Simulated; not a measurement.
# Zr2O2Si2, r2SCAN: a self-consistent calculation at fixed positions

Program: an electronic-structure code (development build), plane waves with its own PAW datasets. The cell matches entry 1538428 of the Crystallography Open Database, at 1.013 times its volume per atom.

## Input

Lengths are in Å, energies in eV and positions fractional. Keys for the starting density, mixing and convergence are left out.

```yaml
crystal:
  lattice:
    - [3.53521804, 0.0, 0.0]
    - [0.0, 3.53521804, 0.0]
    - [0.0, 0.0, 7.96428383]
  atoms:
    - { symbol: Zr, position: [0.0, 0.5, 0.27] }
    - { symbol: Zr, position: [0.5, 0.0, 0.73] }
    - { symbol: O, position: [0.0, 0.5, 0.625] }
    - { symbol: O, position: [0.5, 0.0, 0.375] }
    - { symbol: Si, position: [0.0, 0.0, 0.0] }
    - { symbol: Si, position: [0.5, 0.5, 0.0] }
kpoints:
  mp_grid: { grid: [5, 5, 3], shift: [0.0, 0.0, 0.0] }
magnetization:
  spin_polarized: false
scf:
  occupations: { method: fermi_dirac }
  lower_state_search: "off"
hamiltonian:
  pseudopotentials: { kind: paw }
  xc: r2scan
basis:
  ecutwfc: 500
```

## Result

- Free energy: -10808.7730 eV per cell, -1801.4622 eV per atom (its zero depends on the PAW datasets)
- Energy extrapolated to zero smearing: -10808.7471 eV per cell
- Valence electrons: 44
- k-points at the start of the run: 12
- Spin: not polarised

Electrons near each atom are the smooth valence density's integral over a sphere (radii in Å: Zr 1.40, O 0.95, Si 1.40). The spheres may overlap, only waves up to 11 Å⁻¹ are summed, and the values aren't ionic charges.

| Atom | Electrons |
|---|---|
| Zr 1 | 9.72 |
| Zr 2 | 9.72 |
| O 3 | 5.50 |
| O 4 | 5.50 |
| Si 5 | 3.69 |
| Si 6 | 3.69 |

Long-wave Fourier components of the smooth valence density, as its integral over the cell times exp(-iG·r), in electrons:

| h k l | d, Å | Re | Im |
|---|---|---|---|
| 0 0 1 | 7.964 | -4.09 | 0.00 |
| 0 0 2 | 3.982 | -10.8 | 0.00 |
| 0 1 1 | 3.231 | 0.00 | 5.86 |
| 0 1 -1 | 3.231 | 0.00 | -5.86 |
| 1 0 1 | 3.231 | 0.00 | -5.86 |
| 1 0 -1 | 3.231 | 0.00 | 5.86 |
| 0 0 3 | 2.655 | 10.3 | 0.00 |
| 0 1 2 | 2.644 | 0.00 | 5.91 |
| 0 1 -2 | 2.644 | 0.00 | -5.91 |
| 1 0 2 | 2.644 | 0.00 | -5.91 |
| 1 0 -2 | 2.644 | 0.00 | 5.91 |
| 1 1 0 | 2.500 | -15.9 | 0.00 |
| 1 -1 0 | 2.500 | -15.9 | 0.00 |
| 1 1 1 | 2.385 | 7.14 | 0.00 |

This state isn't known to be the ground state.
